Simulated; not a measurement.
# Eu2CdHg3, PBE: a self-consistent calculation at fixed positions

Program: an electronic-structure code (development build), plane waves with its own PAW datasets. The cell is a crystal's, with a point defect. It was generated, and needn't be a real material.

## Input

Lengths are in Å, energies in eV and positions fractional. Keys for the starting density, mixing and convergence are left out.

```yaml
crystal:
  lattice:
    - [4.863284, -0.016293, 0.002552]
    - [-2.445752, 4.255047, -0.01212]
    - [0.003804, -0.018669, 7.299705]
  atoms:
    - { symbol: Eu, position: [0.048013, 0.039972, 0.024001] }
    - { symbol: Eu, position: [0.056718, 0.042368, 0.495349] }
    - { symbol: Cd, position: [0.350212, 0.614073, 0.218658] }
    - { symbol: Hg, position: [0.371379, 0.751989, 0.746942] }
    - { symbol: Hg, position: [0.642173, 0.349434, 0.240805] }
    - { symbol: Hg, position: [0.559272, 0.30417, 0.772765] }
kpoints:
  mp_grid: { grid: [4, 4, 3], shift: [0.0, 0.0, 0.5] }
magnetization:
  spin_polarized: false
scf:
  occupations: { method: fermi_dirac }
  lower_state_search: "off"
hamiltonian:
  pseudopotentials: { kind: paw }
  xc: pbe
basis:
  ecutwfc: 420
```

## Result

- Free energy: -67214.1748 eV per cell, -11202.3625 eV per atom (its zero depends on the PAW datasets)
- Energy extrapolated to zero smearing: -67213.3099 eV per cell
- Valence electrons: 114
- k-points at the start of the run: 26
- Spin: not polarised

Electrons near each atom are the smooth valence density's integral over a sphere (radii in Å: Eu 1.40, Cd 1.40, Hg 1.40). The spheres may overlap, only waves up to 11 Å⁻¹ are summed, and the values aren't ionic charges.

| Atom | Electrons |
|---|---|
| Eu 1 | 14.85 |
| Eu 2 | 14.76 |
| Cd 3 | 19.05 |
| Hg 4 | 18.81 |
| Hg 5 | 18.83 |
| Hg 6 | 18.87 |

Long-wave Fourier components of the smooth valence density, as its integral over the cell times exp(-iG·r), in electrons:

| h k l | d, Å | Re | Im |
|---|---|---|---|
| 0 0 1 | 7.300 | 6.80 | -2.75 |
| 0 1 0 | 4.247 | -2.53 | -7.51 |
| 1 -1 0 | 4.232 | 7.08 | -5.67 |
| 1 0 0 | 4.208 | -21.2 | -14.5 |
| 0 1 -1 | 3.679 | -0.02 | -13.8 |
| 1 -1 1 | 3.667 | 4.84 | -7.57 |
| 0 1 1 | 3.663 | -6.93 | 12.3 |
| 1 -1 -1 | 3.656 | -5.66 | 8.26 |
| 0 0 2 | 3.650 | -34.5 | -6.67 |
| 1 0 -1 | 3.648 | -7.71 | 7.20 |
| 1 0 1 | 3.643 | -0.04 | -7.56 |
| 0 1 -2 | 2.775 | 30.9 | -5.19 |
| 1 -1 2 | 2.769 | 37.3 | 0.29 |
| 0 1 2 | 2.761 | 41.0 | -2.60 |

This state isn't known to be the ground state.
